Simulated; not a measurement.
# Pt10Sr2, a composed functional: a self-consistent calculation at fixed positions

Program: an electronic-structure code (development build), plane waves with its own PAW datasets. The cell is disordered. It was generated, and needn't be a real material.

## Input

Lengths are in Å, energies in eV and positions fractional. Keys for the starting density, mixing and convergence are left out.

```yaml
crystal:
  lattice:
    - [5.976909, -1.765814, -1.093387]
    - [-1.24297, 6.659276, -0.863987]
    - [-0.488252, 0.551049, 6.551209]
  atoms:
    - { symbol: Pt, position: [0.920731, 0.379565, 0.327103] }
    - { symbol: Pt, position: [0.813484, 0.665863, 0.531186] }
    - { symbol: Pt, position: [0.467572, 0.159675, 0.031313] }
    - { symbol: Pt, position: [0.726142, 0.27255, 0.636774] }
    - { symbol: Pt, position: [0.544367, 0.929864, 0.338402] }
    - { symbol: Pt, position: [0.072002, 0.095124, 0.612105] }
    - { symbol: Pt, position: [0.371605, 0.500582, 0.573012] }
    - { symbol: Pt, position: [0.149395, 0.043125, 0.245794] }
    - { symbol: Pt, position: [0.783462, 0.04387, 0.941665] }
    - { symbol: Pt, position: [0.282747, 0.811403, 0.736538] }
    - { symbol: Sr, position: [0.242102, 0.464839, 0.047344] }
    - { symbol: Sr, position: [0.788233, 0.611222, 0.974179] }
kpoints:
  mp_grid: { grid: [4, 3, 3], shift: [0.0, 0.0, 0.0] }
magnetization:
  spin_polarized: false
scf:
  occupations: { method: fermi_dirac }
  lower_state_search: "off"
hamiltonian:
  pseudopotentials: { kind: paw }
  xc: { exchange: rpw86, correlation: pbe }
basis:
  ecutwfc: 420
```

## Result

- Free energy: -133176.3234 eV per cell, -11098.0270 eV per atom (its zero depends on the PAW datasets)
- Energy extrapolated to zero smearing: -133176.1127 eV per cell
- Valence electrons: 200
- k-points at the start of the run: 19
- Spin: not polarised

Electrons near each atom are the smooth valence density's integral over a sphere (radii in Å: Pt 1.40, Sr 1.40). The spheres may overlap, only waves up to 11 Å⁻¹ are summed, and the values aren't ionic charges.

| Atom | Electrons |
|---|---|
| Pt 1 | 16.96 |
| Pt 2 | 16.96 |
| Pt 3 | 17.01 |
| Pt 4 | 16.96 |
| Pt 5 | 16.78 |
| Pt 6 | 16.85 |
| Pt 7 | 16.92 |
| Pt 8 | 16.90 |
| Pt 9 | 16.95 |
| Pt 10 | 16.87 |
| Sr 11 | 8.18 |
| Sr 12 | 8.23 |

Long-wave Fourier components of the smooth valence density, as its integral over the cell times exp(-iG·r), in electrons:

| h k l | d, Å | Re | Im |
|---|---|---|---|
| 0 0 1 | 6.272 | -23.0 | 6.38 |
| 0 1 0 | 6.108 | 20.9 | -18.8 |
| 1 0 0 | 5.459 | 1.88 | 7.32 |
| 1 -1 0 | 5.457 | -11.0 | 0.05 |
| 1 0 -1 | 4.935 | -10.8 | 1.22 |
| 0 1 -1 | 4.783 | 28.7 | -1.96 |
| 1 -1 -1 | 4.490 | -6.74 | -4.81 |
| 0 1 1 | 4.057 | 9.75 | -15.8 |
| 1 -1 1 | 3.824 | -7.21 | -1.19 |
| 1 0 1 | 3.606 | -11.8 | -5.01 |
| 1 1 -1 | 3.408 | 3.85 | -8.46 |
| 1 1 0 | 3.388 | 4.61 | -13.3 |
| 1 -2 0 | 3.386 | -3.69 | -7.50 |
| 1 0 -2 | 3.172 | 7.21 | 23.7 |

This state isn't known to be the ground state.
